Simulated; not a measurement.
# KLaO2, a composed functional: a self-consistent calculation at fixed positions

Program: an electronic-structure code (development build), plane waves with its own PAW datasets. The cell is a slab in vacuum. It was generated, and needn't be a real material.

## Input

Lengths are in Å, energies in eV and positions fractional. Keys for the starting density, mixing and convergence are left out.

```yaml
crystal:
  lattice:
    - [3.692308, 0.0, 0.0]
    - [1.958421, 6.438714, 0.0]
    - [0.0, 0.0, 15.923206]
  atoms:
    - { symbol: K, position: [0.816499, 0.971329, 0.081726] }
    - { symbol: La, position: [0.106946, 0.429396, 0.173269] }
    - { symbol: O, position: [0.144913, 0.27146, 0.03105] }
    - { symbol: O, position: [0.490336, 0.674169, 0.122137] }
kpoints:
  mp_grid: { grid: [5, 3, 1], shift: [0.5, 0.0, 0.0] }
magnetization:
  spin_polarized: false
scf:
  occupations: { method: gaussian, width: 0.201 }
  lower_state_search: "off"
hamiltonian:
  pseudopotentials: { kind: paw }
  xc: { exchange: { rpw86: 0.82, b88: 0.18 }, correlation: pbe }
basis:
  ecutwfc: 420
```

## Result

- Free energy: -8998.9297 eV per cell, -2249.7324 eV per atom (its zero depends on the PAW datasets)
- Energy extrapolated to zero smearing: -8998.8956 eV per cell
- Valence electrons: 32
- k-points at the start of the run: 8
- Spin: not polarised

Electrons near each atom are the smooth valence density's integral over a sphere (radii in Å: K 1.40, La 1.40, O 0.95). The spheres may overlap, only waves up to 11 Å⁻¹ are summed, and the values aren't ionic charges.

| Atom | Electrons |
|---|---|
| K 1 | 7.86 |
| La 2 | 8.16 |
| O 3 | 5.37 |
| O 4 | 5.47 |

Long-wave Fourier components of the smooth valence density, as the integral over the cell of the density times exp(-iG·r), in electrons:

| h k l | d, Å | Re | Im |
|---|---|---|---|
| 0 0 1 | 15.923 | 22.8 | -18.7 |
| 0 0 2 | 7.962 | 4.86 | -22.6 |
| 0 1 0 | 6.439 | -3.63 | -2.80 |
| 0 1 1 | 5.969 | 0.43 | 2.37 |
| 0 1 -1 | 5.969 | 0.00 | -7.26 |
| 0 0 3 | 5.308 | -6.30 | -13.7 |
| 0 1 2 | 5.006 | 7.87 | -0.45 |
| 0 1 -2 | 5.006 | 4.91 | -5.08 |
| 0 1 3 | 4.096 | 8.58 | -9.81 |
| 0 1 -3 | 4.096 | 4.64 | -0.26 |
| 0 0 4 | 3.981 | -6.59 | -4.07 |
| 1 1 0 | 3.565 | -5.37 | -0.14 |
| 1 0 0 | 3.533 | 4.28 | -2.18 |
| 1 1 1 | 3.479 | -3.23 | 2.50 |

This state isn't known to be the ground state.
